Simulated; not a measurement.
# Li3Bi2, a composed functional: a self-consistent calculation at fixed positions

Program: an electronic-structure code (development build), plane waves with its own PAW datasets. The cell is a crystal's, with a point defect. It was generated, and needn't be a real material.

## Input

Lengths are in Å, energies in eV and positions fractional. Keys for the starting density, mixing and convergence are left out.

```yaml
crystal:
  lattice:
    - [2.307992, 3.998039, -0.000635]
    - [-2.309371, 3.998836, -0.000639]
    - [7.0e-06, -0.001172, 7.350376]
  atoms:
    - { symbol: Li, position: [0.323139, 0.340556, 0.650495] }
    - { symbol: Li, position: [0.642977, 0.692595, 0.359786] }
    - { symbol: Li, position: [0.000413, 0.976936, 0.487514] }
    - { symbol: Bi, position: [0.351273, 0.345388, 0.258533] }
    - { symbol: Bi, position: [0.703828, 0.657509, 0.748761] }
kpoints:
  mp_grid: { grid: [5, 5, 3], shift: [0.0, 0.0, 0.5] }
magnetization:
  spin_polarized: false
scf:
  occupations: { method: fermi_dirac }
  lower_state_search: "off"
hamiltonian:
  pseudopotentials: { kind: paw }
  xc: { exchange: { pbe: 0.25, b88: 0.75 }, correlation: lda }
basis:
  ecutwfc: 420
```

## Result

- Free energy: -25679.9433 eV per cell, -5135.9887 eV per atom (its zero depends on the PAW datasets)
- Energy extrapolated to zero smearing: -25679.8841 eV per cell
- Valence electrons: 39
- k-points at the start of the run: 38
- Spin: not polarised

Electrons near each atom are the smooth valence density's integral over a sphere (radii in Å: Li 1.40, Bi 1.40). The spheres may overlap, only waves up to 11 Å⁻¹ are summed, and the values aren't ionic charges.

| Atom | Electrons |
|---|---|
| Li 1 | 2.79 |
| Li 2 | 2.80 |
| Li 3 | 2.56 |
| Bi 4 | 12.88 |
| Bi 5 | 12.87 |

Long-wave Fourier components of the smooth valence density, as its integral over the cell times exp(-iG·r), in electrons:

| h k l | d, Å | Re | Im |
|---|---|---|---|
| 0 0 1 | 7.350 | -6.71 | -0.09 |
| 0 1 0 | 3.999 | -11.1 | 0.63 |
| 1 1 0 | 3.998 | -10.0 | 2.12 |
| 1 0 0 | 3.998 | -9.11 | 1.29 |
| 0 0 2 | 3.675 | -18.2 | 1.27 |
| 0 1 -1 | 3.513 | 12.0 | 0.20 |
| 1 1 -1 | 3.513 | -13.5 | 2.48 |
| 0 1 1 | 3.513 | -12.9 | -0.52 |
| 1 0 -1 | 3.512 | 13.3 | -2.57 |
| 1 1 1 | 3.512 | 12.6 | -3.75 |
| 1 0 1 | 3.512 | -13.8 | 3.30 |
| 0 1 -2 | 2.706 | 12.1 | 0.10 |
| 1 1 -2 | 2.706 | 6.88 | -1.25 |
| 1 0 -2 | 2.706 | 10.4 | -0.35 |

This state isn't known to be the ground state.
